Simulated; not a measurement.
# CsF2, PBE: a self-consistent calculation at fixed positions

Program: an electronic-structure code (development build), plane waves with its own PAW datasets. The system is an isolated atom, molecule or cluster in a periodic box.

## Input

Lengths are in Å, energies in eV and positions fractional. Keys for the starting density, mixing and convergence are left out.

```yaml
crystal:
  lattice:
    - [15.806245, 0.0, 0.0]
    - [0.0, 13.792581, 0.0]
    - [0.0, 0.0, 13.20157]
  atoms:
    - { symbol: Cs, position: [0.496328713, 0.497103564, 0.507295441] }
    - { symbol: F, position: [0.644581898, 0.59269222, 0.574457792] }
    - { symbol: F, position: [0.355418102, 0.40730778, 0.425542208] }
kpoints:
  mp_grid: { grid: [1, 1, 1], shift: [0.0, 0.0, 0.0] }
magnetization:
  spin_polarized: true
scf:
  occupations: { method: fermi_dirac, width: 0.0266 }
hamiltonian:
  pseudopotentials: { kind: paw }
  xc: pbe
basis:
  ecutwfc: 420
```

## Result

- Free energy: -7285.8823 eV per cell, -2428.6274 eV per atom (its zero depends on the PAW datasets)
- Energy extrapolated to zero smearing: -7285.8821 eV per cell
- Valence electrons: 23
- k-points at the start of the run: 1
- Spin: collinear
- Total spin moment of the cell: about 1.0 μB

Electrons near each atom are the smooth valence density's integral over a sphere (radii in Å: Cs 1.40, F 0.96). The spheres may overlap, only waves up to 11 Å⁻¹ are summed, and the values aren't ionic charges. The spin moments are the program's own, from other spheres that don't overlap.

| Atom | Electrons | Spin moment, μB |
|---|---|---|
| Cs 1 | 6.65 | 0.04 |
| F 2 | 6.46 | 0.49 |
| F 3 | 6.47 | 0.47 |

Long-wave Fourier components of the smooth valence density, as its integral over the cell times exp(-iG·r), in electrons:

| h k l | d, Å | Re | Im |
|---|---|---|---|
| 1 0 0 | 15.806 | -16.9 | -0.19 |
| 0 1 0 | 13.793 | -20.0 | -0.14 |
| 0 0 1 | 13.202 | -20.8 | 0.35 |
| 1 1 0 | 10.392 | 8.66 | 0.31 |
| 1 -1 0 | 10.392 | 21.2 | 0.04 |
| 1 0 1 | 10.132 | 10.3 | -0.16 |
| 1 0 -1 | 10.132 | 20.5 | 0.52 |
| 0 1 1 | 9.537 | 14.5 | -0.20 |
| 0 1 -1 | 9.537 | 21.6 | 0.48 |
| 1 1 1 | 8.166 | -1.76 | 0.03 |
| 1 1 -1 | 8.166 | -14.5 | -0.63 |
| 1 -1 1 | 8.166 | -17.1 | 0.29 |
| 1 -1 -1 | 8.166 | -21.2 | -0.36 |
| 2 0 0 | 7.903 | 3.62 | 0.33 |

This state isn't known to be the ground state.
